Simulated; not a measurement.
# S2PtRb2, HSE06: a self-consistent calculation at fixed positions

Program: an electronic-structure code (development build), plane waves with its own PAW datasets. The cell matches entry 1534324 of the Crystallography Open Database, at 1.027 times its volume per atom.

## Input

Lengths are in Å, energies in eV and positions fractional. Keys for the starting density, mixing and convergence are left out.

```yaml
crystal:
  lattice:
    - [0.0, 0.0, 3.672035]
    - [4.978432, -3.697255, 1.836018]
    - [4.978432, 3.697255, -1.836018]
  atoms:
    - { symbol: S, position: [0.705, 0.795, 0.205] }
    - { symbol: S, position: [0.295, 0.205, 0.795] }
    - { symbol: Pt, position: [0.0, 0.0, 0.0] }
    - { symbol: Rb, position: [0.5, 0.685, 0.685] }
    - { symbol: Rb, position: [0.5, 0.315, 0.315] }
kpoints:
  mp_grid: { grid: [4, 2, 2], shift: [0, 0, 0] }
magnetization:
  spin_polarized: false
scf:
  occupations: { method: methfessel_paxton, width: 0.1356 }
hamiltonian:
  pseudopotentials: { kind: paw }
  xc: hse06
basis:
  ecutwfc: 420
```

## Result

The hybrid ran on the mesh above. Its free energy and density were then corrected to a 6×3×3 mesh, by adding the change that a PBE run showed between the two meshes.

- Free energy: -20875.0518 eV per cell, -4175.0104 eV per atom (its zero depends on the PAW datasets)
- Valence electrons: 48
- k-points at the start of the run: 9
- Spin: not polarised

Electrons near each atom are the smooth valence density's integral over a sphere (radii in Å: S 1.32, Pt 1.40, Rb 1.40). The spheres may overlap, only waves up to 11 Å⁻¹ are summed, and the values aren't ionic charges.

| Atom | Electrons |
|---|---|
| S 1 | 5.44 |
| S 2 | 5.44 |
| Pt 3 | 17.13 |
| Rb 4 | 7.47 |
| Rb 5 | 7.47 |

Long-wave Fourier components of the smooth valence density, as its integral over the cell times exp(-iG·r), in electrons:

| h k l | d, Å | Re | Im |
|---|---|---|---|
| 0 1 0 | 5.936 | 12.9 | 0.00 |
| 0 0 1 | 5.936 | 12.9 | 0.00 |
| 0 1 1 | 4.978 | 15.1 | 0.00 |
| 0 1 -1 | 3.697 | 17.1 | 0.00 |
| 1 0 -1 | 3.445 | 9.42 | 0.00 |
| 1 1 0 | 3.445 | 9.42 | 0.00 |
| 1 1 -1 | 3.289 | 0.87 | 0.00 |
| 1 0 0 | 3.289 | 0.87 | 0.00 |
| 0 2 1 | 3.028 | 20.1 | 0.00 |
| 0 1 2 | 3.028 | 20.1 | 0.00 |
| 0 2 0 | 2.968 | 0.71 | 0.00 |
| 0 0 2 | 2.968 | 0.71 | 0.00 |
| 1 1 1 | 2.744 | 13.9 | 0.00 |
| 1 2 0 | 2.744 | 13.9 | 0.00 |

This state isn't known to be the ground state.
